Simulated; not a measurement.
# InKRb2F6, a composed functional: a self-consistent calculation at fixed positions

Program: an electronic-structure code (development build), plane waves with its own PAW datasets. The cell matches entry 1529483 of the Crystallography Open Database, at 0.984 times its volume per atom.

## Input

Lengths are in Å, energies in eV and positions fractional. Keys for the starting density, mixing and convergence are left out.

```yaml
crystal:
  lattice:
    - [-3.19318625, 3.19318625, 4.525775]
    - [3.19318625, -3.19318625, 4.525775]
    - [3.19318625, 3.19318625, -4.525775]
  atoms:
    - { symbol: In, position: [0.0, 0.0, 0.0] }
    - { symbol: K, position: [0.5, 0.5, 0.0] }
    - { symbol: Rb, position: [0.75, 0.25, 0.5] }
    - { symbol: Rb, position: [0.25, 0.75, 0.5] }
    - { symbol: F, position: [0.261, 0.807, 0.068] }
    - { symbol: F, position: [0.807, 0.739, 0.546] }
    - { symbol: F, position: [0.739, 0.193, 0.932] }
    - { symbol: F, position: [0.193, 0.261, 0.454] }
    - { symbol: F, position: [0.214, 0.214, 0.0] }
    - { symbol: F, position: [0.786, 0.786, 0.0] }
kpoints:
  mp_grid: { grid: [4, 4, 4], shift: [0.0, 0.0, 0.0] }
magnetization:
  spin_polarized: false
scf:
  occupations: { method: fermi_dirac, width: 0.0153 }
  lower_state_search: "off"
hamiltonian:
  pseudopotentials: { kind: paw }
  xc: { exchange: rpbe, correlation: pbe }
basis:
  ecutwfc: 420
```

## Result

- Free energy: -18569.0734 eV per cell, -1856.9073 eV per atom (its zero depends on the PAW datasets)
- Energy extrapolated to zero smearing: -18569.0734 eV per cell
- Valence electrons: 82
- k-points at the start of the run: 14
- Spin: not polarised

Electrons near each atom are the smooth valence density's integral over a sphere (radii in Å: In 1.40, K 1.40, Rb 1.40, F 0.96). The spheres may overlap, only waves up to 11 Å⁻¹ are summed, and the values aren't ionic charges.

| Atom | Electrons |
|---|---|
| In 1 | 12.07 |
| K 2 | 7.94 |
| Rb 3 | 7.46 |
| Rb 4 | 7.46 |
| F 5 | 6.74 |
| F 6 | 6.74 |
| F 7 | 6.74 |
| F 8 | 6.74 |
| F 9 | 6.77 |
| F 10 | 6.77 |

Long-wave Fourier components of the smooth valence density, as its integral over the cell times exp(-iG·r), in electrons:

| h k l | d, Å | Re | Im |
|---|---|---|---|
| 0 1 0 | 5.218 | 9.85 | 0.00 |
| 0 1 -1 | 5.218 | 9.85 | 0.00 |
| 1 0 0 | 5.218 | 9.85 | 0.00 |
| 1 0 -1 | 5.218 | 9.85 | 0.00 |
| 1 1 -1 | 4.526 | 18.4 | 0.00 |
| 0 0 1 | 4.516 | 16.4 | 0.00 |
| 1 -1 0 | 4.516 | 16.4 | 0.00 |
| 0 2 -1 | 3.197 | 11.4 | 0.00 |
| 1 1 0 | 3.197 | 11.4 | 0.00 |
| 1 1 -2 | 3.197 | 11.4 | 0.00 |
| 2 0 -1 | 3.197 | 11.4 | 0.00 |
| 1 -1 1 | 3.193 | 13.7 | 0.00 |
| 1 -1 -1 | 3.193 | 13.7 | 0.00 |
| 1 2 -2 | 2.728 | -1.36 | 0.00 |

This state isn't known to be the ground state.
